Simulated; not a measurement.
# CuCd2P2O8, PBE: a self-consistent calculation at fixed positions

Program: an electronic-structure code (development build), plane waves with its own PAW datasets. The cell matches entry 2016837 of the Crystallography Open Database, at 1.046 times its volume per atom.

## Input

Lengths are in Å, energies in eV and positions fractional. Keys for the starting density, mixing and convergence are left out.

```yaml
crystal:
  lattice:
    - [4.871236, 0.0, 0.0]
    - [1.944616, 5.320816, 0.0]
    - [0.436799, 1.810556, 6.56493]
  atoms:
    - { symbol: Cu, position: [0.0, 0.0, 0.0] }
    - { symbol: Cd, position: [0.2932, 0.28014, 0.31066] }
    - { symbol: Cd, position: [0.7068, 0.71986, 0.68934] }
    - { symbol: P, position: [0.37203, 0.3199, 0.78682] }
    - { symbol: P, position: [0.62797, 0.6801, 0.21318] }
    - { symbol: O, position: [0.798, 0.3928, 0.3243] }
    - { symbol: O, position: [0.202, 0.6072, 0.6757] }
    - { symbol: O, position: [0.311, 0.6921, 0.1636] }
    - { symbol: O, position: [0.689, 0.3079, 0.8364] }
    - { symbol: O, position: [0.2297, 0.2256, 0.9932] }
    - { symbol: O, position: [0.7703, 0.7744, 0.0068] }
    - { symbol: O, position: [0.3801, 0.1346, 0.6523] }
    - { symbol: O, position: [0.6199, 0.8654, 0.3477] }
kpoints:
  mp_grid: { grid: [4, 4, 3], shift: [0.5, 0.5, 0.0] }
magnetization:
  spin_polarized: false
scf:
  occupations: { method: fermi_dirac }
  lower_state_search: "off"
hamiltonian:
  pseudopotentials: { kind: paw }
  xc: pbe
basis:
  ecutwfc: 420
```

## Result

- Free energy: -29187.1290 eV per cell, -2245.1638 eV per atom (its zero depends on the PAW datasets)
- Energy extrapolated to zero smearing: -29187.0626 eV per cell
- Valence electrons: 117
- k-points at the start of the run: 24
- Spin: not polarised

Electrons near each atom are the smooth valence density's integral over a sphere (radii in Å: Cu 1.40, Cd 1.40, P 1.39, O 0.95). The spheres may overlap, only waves up to 11 Å⁻¹ are summed, and the values aren't ionic charges.

| Atom | Electrons |
|---|---|
| Cu 1 | 18.81 |
| Cd 2 | 18.59 |
| Cd 3 | 18.59 |
| P 4 | 9.27 |
| P 5 | 9.27 |
| O 6 | 5.83 |
| O 7 | 5.83 |
| O 8 | 5.85 |
| O 9 | 5.85 |
| O 10 | 5.87 |
| O 11 | 5.87 |
| O 12 | 5.86 |
| O 13 | 5.86 |

Long-wave Fourier components of the smooth valence density, as the integral over the cell of the density times exp(-iG·r), in electrons:

| h k l | d, Å | Re | Im |
|---|---|---|---|
| 0 0 1 | 6.565 | 11.5 | 0.00 |
| 0 1 0 | 5.129 | 4.25 | 0.00 |
| 0 1 1 | 4.692 | 2.41 | 0.00 |
| 1 0 0 | 4.573 | -3.49 | 0.00 |
| 1 1 0 | 4.192 | -20.3 | 0.00 |
| 1 1 1 | 3.879 | 24.4 | 0.00 |
| 1 0 -1 | 3.810 | 37.6 | 0.00 |
| 1 0 1 | 3.697 | 2.99 | 0.00 |
| 0 1 -1 | 3.604 | 31.1 | 0.00 |
| 0 0 2 | 3.283 | -12.6 | 0.00 |
| 1 1 -1 | 3.266 | 23.9 | 0.00 |
| 0 1 2 | 3.174 | 51.7 | 0.00 |
| 1 -1 0 | 2.952 | 38.7 | 0.00 |
| 1 -1 -1 | 2.886 | 6.87 | 0.00 |

This state isn't known to be the ground state.
